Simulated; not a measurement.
# Si4Zr4, a composed functional: a self-consistent calculation at fixed positions

Program: an electronic-structure code (development build), plane waves with its own PAW datasets. The cell is a known structure type with other elements put in, at an estimated volume. It was generated, and needn't be a real material.

## Input

Lengths are in Å, energies in eV and positions fractional. Keys for the starting density, mixing and convergence are left out.

```yaml
crystal:
  lattice:
    - [5.026799, 0.0, 0.0]
    - [0.0, 5.026799, 0.0]
    - [0.0, 0.0, 5.026799]
  atoms:
    - { symbol: Si, position: [0.845, 0.845, 0.845] }
    - { symbol: Si, position: [0.655, 0.155, 0.345] }
    - { symbol: Si, position: [0.345, 0.655, 0.155] }
    - { symbol: Si, position: [0.155, 0.345, 0.655] }
    - { symbol: Zr, position: [0.155, 0.155, 0.155] }
    - { symbol: Zr, position: [0.345, 0.845, 0.655] }
    - { symbol: Zr, position: [0.655, 0.345, 0.845] }
    - { symbol: Zr, position: [0.845, 0.655, 0.345] }
kpoints:
  mp_grid: { grid: [2, 2, 2], shift: [0, 0, 0] }
magnetization:
  spin_polarized: false
scf:
  occupations: { method: gaussian, width: 0.0504 }
hamiltonian:
  pseudopotentials: { kind: paw }
  xc: { preset: r2scan0, exx: 0.31 }
basis:
  ecutwfc: 500
```

## Result

The hybrid ran on the mesh above. Its free energy and density were then corrected to a 4×4×4 mesh, by adding the change that an r2SCAN run showed between the two meshes.

- Free energy: -19334.6749 eV per cell, -2416.8344 eV per atom (its zero depends on the PAW datasets)
- Valence electrons: 64
- k-points at the start of the run: 4
- Spin: not polarised

Electrons near each atom are the smooth valence density's integral over a sphere (radii in Å: Si 1.40, Zr 1.40). The spheres may overlap, only waves up to 11 Å⁻¹ are summed, and the values aren't ionic charges.

| Atom | Electrons |
|---|---|
| Si 1 | 3.68 |
| Si 2 | 3.68 |
| Si 3 | 3.68 |
| Si 4 | 3.68 |
| Zr 5 | 10.39 |
| Zr 6 | 10.39 |
| Zr 7 | 10.39 |
| Zr 8 | 10.39 |

Long-wave Fourier components of the smooth valence density, as its integral over the cell times exp(-iG·r), in electrons:

| h k l | d, Å | Re | Im |
|---|---|---|---|
| 0 1 1 | 3.554 | 0.00 | -10.3 |
| 0 1 -1 | 3.554 | 0.00 | -10.3 |
| 1 0 1 | 3.554 | 0.00 | -10.3 |
| 1 0 -1 | 3.554 | 0.00 | 10.3 |
| 1 1 0 | 3.554 | 0.00 | -10.3 |
| 1 -1 0 | 3.554 | 0.00 | -10.3 |
| 1 1 1 | 2.902 | 4.72 | 10.5 |
| 1 1 -1 | 2.902 | 4.72 | -10.5 |
| 1 -1 1 | 2.902 | 4.72 | -10.5 |
| 1 -1 -1 | 2.902 | 4.72 | 10.5 |
| 0 0 2 | 2.513 | -7.66 | 0.00 |
| 0 2 0 | 2.513 | -7.66 | 0.00 |
| 2 0 0 | 2.513 | -7.66 | 0.00 |
| 0 1 2 | 2.248 | 0.00 | -7.54 |

This state isn't known to be the ground state.
